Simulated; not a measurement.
# BeK4As2, PBEsol: a self-consistent calculation at fixed positions

Program: an electronic-structure code (development build), plane waves with its own PAW datasets. The cell is strained, with displaced atoms. It was generated, and needn't be a real material.

## Input

Lengths are in Å, energies in eV and positions fractional. Keys for the starting density, mixing and convergence are left out.

```yaml
crystal:
  lattice:
    - [2.863652, 4.732022, 0.219679]
    - [-2.850054, 4.724172, 0.111492]
    - [0.159251, -2.862601, 7.906308]
  atoms:
    - { symbol: Be, position: [0.988859, 0.987336, 0.995205] }
    - { symbol: K, position: [0.331998, 0.394493, 0.132464] }
    - { symbol: K, position: [0.628195, 0.633919, 0.88021] }
    - { symbol: As, position: [0.108867, 0.079143, 0.211441] }
    - { symbol: As, position: [0.898729, 0.933008, 0.780292] }
    - { symbol: K, position: [0.203108, 0.214204, 0.620209] }
    - { symbol: K, position: [0.778902, 0.80937, 0.355344] }
kpoints:
  mp_grid: { grid: [4, 4, 3], shift: [0.0, 0.5, 0.0] }
magnetization:
  spin_polarized: false
scf:
  occupations: { method: gaussian, width: 0.1104 }
  lower_state_search: "off"
hamiltonian:
  pseudopotentials: { kind: paw }
  xc: pbesol
basis:
  ecutwfc: 420
```

## Result

- Free energy: -15781.1180 eV per cell, -2254.4454 eV per atom (its zero depends on the PAW datasets)
- Energy extrapolated to zero smearing: -15781.1180 eV per cell
- Valence electrons: 68
- k-points at the start of the run: 24
- Spin: not polarised

Electrons near each atom are the smooth valence density's integral over a sphere (radii in Å: Be 1.31, K 1.40, As 1.40). The spheres may overlap, only waves up to 11 Å⁻¹ are summed, and the values aren't ionic charges.

| Atom | Electrons |
|---|---|
| Be 1 | 3.57 |
| K 2 | 7.89 |
| K 3 | 7.86 |
| As 4 | 14.35 |
| As 5 | 14.35 |
| K 6 | 7.84 |
| K 7 | 7.84 |

Long-wave Fourier components of the smooth valence density, as its integral over the cell times exp(-iG·r), in electrons:

| h k l | d, Å | Re | Im |
|---|---|---|---|
| 0 0 1 | 7.997 | 8.34 | -1.06 |
| 1 0 0 | 4.856 | 16.9 | -1.24 |
| 0 1 0 | 4.789 | 18.5 | -0.18 |
| 1 1 -1 | 4.569 | 18.0 | -3.04 |
| 0 1 -1 | 4.519 | 4.68 | 0.87 |
| 1 1 0 | 4.502 | -0.74 | -0.39 |
| 1 0 -1 | 4.419 | 10.8 | -0.35 |
| 0 0 2 | 3.999 | -22.2 | -1.23 |
| 1 0 1 | 3.926 | -14.6 | -0.06 |
| 0 1 1 | 3.793 | -10.6 | 1.71 |
| 1 1 -2 | 3.587 | -4.32 | -2.39 |
| 1 1 1 | 3.491 | 1.41 | 1.37 |
| 0 1 -2 | 3.417 | 4.93 | -1.17 |
| 1 0 -2 | 3.309 | 9.89 | 1.54 |

This state isn't known to be the ground state.
